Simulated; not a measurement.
# Mn4Cr8S16, PBE: a self-consistent calculation at fixed positions

Program: an electronic-structure code (development build), plane waves with its own PAW datasets. The cell is a slab in vacuum. It was generated, and needn't be a real material.

## Input

Lengths are in Å, energies in eV and positions fractional. Keys for the starting density, mixing and convergence are left out.

```yaml
crystal:
  lattice:
    - [7.010015, 0.0, 0.0]
    - [3.542145, 5.881519, 0.0]
    - [0.0, 0.0, 27.70133074]
  atoms:
    - { symbol: Mn, position: [0.323863, 0.330976, 0.48438784], spin: 4.5 }
    - { symbol: Mn, position: [0.655048, 0.66428, 0.69315554], spin: 4.5 }
    - { symbol: Mn, position: [0.303675, 0.308405, 0.33464583], spin: 4.5 }
    - { symbol: Mn, position: [0.643401, 0.666702, 0.53938872], spin: 4.5 }
    - { symbol: Cr, position: [0.801718, 0.817751, 0.40607833], spin: 3.0 }
    - { symbol: Cr, position: [0.155659, 0.160016, 0.61152989], spin: 3.0 }
    - { symbol: Cr, position: [0.814941, 0.324131, 0.40834463], spin: 3.0 }
    - { symbol: Cr, position: [0.163872, 0.660115, 0.61131785], spin: 3.0 }
    - { symbol: Cr, position: [0.311707, 0.83383, 0.41098399], spin: 3.0 }
    - { symbol: Cr, position: [0.663687, 0.167464, 0.61032619], spin: 3.0 }
    - { symbol: Cr, position: [0.638576, 0.672945, 0.30684447], spin: 3.0 }
    - { symbol: Cr, position: [0.997969, 0.981714, 0.50586064], spin: 3.0 }
    - { symbol: S, position: [0.493464, 0.50964, 0.36323876] }
    - { symbol: S, position: [0.827163, 0.842455, 0.56516373] }
    - { symbol: S, position: [0.144176, 0.689231, 0.46052997] }
    - { symbol: S, position: [0.454964, 0.057073, 0.66076738] }
    - { symbol: S, position: [0.955609, 0.499824, 0.36167714] }
    - { symbol: S, position: [0.29947, 0.837428, 0.56545469] }
    - { symbol: S, position: [0.981681, 0.991674, 0.36671991] }
    - { symbol: S, position: [0.317633, 0.319919, 0.56780388] }
    - { symbol: S, position: [0.50743, 0.927373, 0.36402873] }
    - { symbol: S, position: [0.806503, 0.317338, 0.56369777] }
    - { symbol: S, position: [0.144485, 0.135924, 0.45858493] }
    - { symbol: S, position: [0.473552, 0.493809, 0.65852101] }
    - { symbol: S, position: [0.642627, 0.667422, 0.45532061] }
    - { symbol: S, position: [0.994482, 0.996591, 0.65787373] }
    - { symbol: S, position: [0.691305, 0.11404, 0.45442381] }
    - { symbol: S, position: [0.011264, 0.494697, 0.65886618] }
kpoints:
  mp_grid: { grid: [3, 3, 1], shift: [0.5, 0.0, 0.0] }
magnetization:
  spin_polarized: true
scf:
  occupations: { method: fermi_dirac }
hamiltonian:
  pseudopotentials: { kind: paw }
  xc: pbe
efield:
  axis: 3
  dipole_correction: true
basis:
  ecutwfc: 420
```

## Result

- Free energy: -57061.4330 eV per cell, -2037.9083 eV per atom (its zero depends on the PAW datasets)
- Energy extrapolated to zero smearing: -57061.2948 eV per cell
- Valence electrons: 268
- k-points at the start of the run: 5
- Spin: collinear

Electrons near each atom are the smooth valence density's integral over a sphere (radii in Å: Mn 1.40, Cr 1.40, S 1.32). The spheres may overlap, only waves up to 11 Å⁻¹ are summed, and the values aren't ionic charges. The spin moments are the program's own, from other spheres that don't overlap.

| Atom | Electrons | Spin moment, μB |
|---|---|---|
| Mn 1 | 14.45 | -3.54 |
| Mn 2 | 14.01 | 3.84 |
| Mn 3 | 14.16 | -3.62 |
| Mn 4 | 14.71 | -3.33 |
| Cr 5 | 13.97 | 2.20 |
| Cr 6 | 13.70 | 2.34 |
| Cr 7 | 13.69 | 2.40 |
| Cr 8 | 13.75 | 2.28 |
| Cr 9 | 13.96 | 2.27 |
| Cr 10 | 13.76 | 2.22 |
| Cr 11 | 13.23 | 3.21 |
| Cr 12 | 13.75 | 2.22 |
| S 13 | 5.51 | -0.06 |
| S 14 | 5.53 | -0.05 |
| S 15 | 5.69 | -0.03 |
| S 16 | 5.34 | -0.13 |
| S 17 | 5.65 | -0.04 |
| S 18 | 5.65 | -0.05 |
| S 19 | 5.46 | -0.04 |
| S 20 | 5.58 | -0.04 |
| S 21 | 5.81 | -0.05 |
| S 22 | 5.62 | -0.04 |
| S 23 | 5.63 | -0.03 |
| S 24 | 5.42 | -0.10 |
| S 25 | 5.57 | -0.01 |
| S 26 | 5.38 | -0.06 |
| S 27 | 5.60 | -0.05 |
| S 28 | 5.38 | -0.10 |

Long-wave Fourier components of the smooth valence density, as the integral over the cell of the density times exp(-iG·r), in electrons:

| h k l | d, Å | Re | Im |
|---|---|---|---|
| 0 0 1 | 27.701 | -201 | 0.20 |
| 0 0 2 | 13.851 | 59.1 | 0.85 |
| 0 0 3 | 9.234 | 45.1 | -2.70 |
| 0 0 4 | 6.925 | -57.5 | 4.01 |
| 1 1 0 | 6.038 | -4.37 | -15.3 |
| 1 0 0 | 6.005 | -8.75 | 7.89 |
| 1 1 1 | 5.900 | -9.28 | 13.2 |
| 1 1 -1 | 5.900 | -0.37 | -3.38 |
| 0 1 0 | 5.881 | -3.13 | 13.3 |
| 1 0 1 | 5.869 | 0.20 | 4.18 |
| 1 0 -1 | 5.869 | -2.57 | -7.09 |
| 0 1 1 | 5.753 | -3.17 | -2.19 |
| 0 1 -1 | 5.753 | -7.33 | -8.69 |
| 0 0 5 | 5.540 | 18.1 | -4.63 |

This state isn't known to be the ground state.
